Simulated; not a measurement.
# F8Sn4, r2SCAN: a self-consistent calculation at fixed positions

Program: an electronic-structure code (development build), plane waves with its own PAW datasets. The cell is a crystal's, with a point defect. It was generated, and needn't be a real material.

## Input

Lengths are in Å, energies in eV and positions fractional. Keys for the starting density, mixing and convergence are left out.

```yaml
crystal:
  lattice:
    - [5.165993, 0.006813, -0.086938]
    - [0.007018, 5.086109, 0.117936]
    - [-0.147735, 0.194549, 8.480244]
  atoms:
    - { symbol: F, position: [0.551225, 0.166437, 0.995702] }
    - { symbol: F, position: [0.957337, 0.836231, 0.495192] }
    - { symbol: F, position: [0.042083, 0.339094, 0.000941] }
    - { symbol: F, position: [0.460672, 0.672158, 0.50589] }
    - { symbol: F, position: [0.269262, 0.021114, 0.130395] }
    - { symbol: Sn, position: [0.22688, 0.976368, 0.626564] }
    - { symbol: Sn, position: [0.77602, 0.476252, 0.869342] }
    - { symbol: Sn, position: [0.719539, 0.526803, 0.36779] }
    - { symbol: F, position: [0.381887, 0.195618, 0.382925] }
    - { symbol: Sn, position: [0.126122, 0.794233, 0.887357] }
    - { symbol: F, position: [0.880004, 0.29105, 0.618188] }
    - { symbol: F, position: [0.622083, 0.700292, 0.110453] }
kpoints:
  mp_grid: { grid: [4, 4, 2], shift: [0.5, 0.0, 0.5] }
magnetization:
  spin_polarized: false
scf:
  occupations: { method: gaussian, width: 0.2546 }
  lower_state_search: "off"
hamiltonian:
  pseudopotentials: { kind: paw }
  xc: r2scan
total_charge: -1
basis:
  ecutwfc: 500
```

## Result

- Free energy: -30621.5821 eV per cell, -2551.7985 eV per atom (its zero depends on the PAW datasets)
- Energy extrapolated to zero smearing: -30621.5362 eV per cell
- Valence electrons: 113
- k-points at the start of the run: 16
- Spin: not polarised

Electrons near each atom are the smooth valence density's integral over a sphere (radii in Å: F 0.96, Sn 1.40). The spheres may overlap, only waves up to 11 Å⁻¹ are summed, and the values aren't ionic charges.

| Atom | Electrons |
|---|---|
| F 1 | 6.65 |
| F 2 | 6.80 |
| F 3 | 6.79 |
| F 4 | 6.79 |
| F 5 | 6.60 |
| Sn 6 | 12.42 |
| Sn 7 | 12.57 |
| Sn 8 | 12.10 |
| F 9 | 6.65 |
| Sn 10 | 12.39 |
| F 11 | 6.70 |
| F 12 | 6.67 |

Long-wave Fourier components of the smooth valence density, as its integral over the cell times exp(-iG·r), in electrons:

| h k l | d, Å | Re | Im |
|---|---|---|---|
| 0 0 1 | 8.470 | 0.90 | 8.00 |
| 1 0 0 | 5.164 | 3.53 | 1.46 |
| 0 1 0 | 5.082 | -2.66 | 5.51 |
| 1 0 -1 | 4.478 | -1.55 | -16.6 |
| 0 1 1 | 4.449 | -5.04 | -1.13 |
| 1 0 1 | 4.343 | 7.53 | 18.4 |
| 0 1 -1 | 4.272 | -1.10 | -7.33 |
| 0 0 2 | 4.235 | 26.2 | 7.89 |
| 1 1 0 | 3.629 | 4.25 | -33.4 |
| 1 -1 0 | 3.615 | -2.06 | -37.0 |
| 1 -1 -1 | 3.395 | -15.9 | 15.5 |
| 1 1 1 | 3.346 | -6.96 | 18.1 |
| 1 0 -2 | 3.331 | 13.9 | -1.96 |
| 0 1 2 | 3.330 | -1.47 | -22.4 |

This state isn't known to be the ground state.
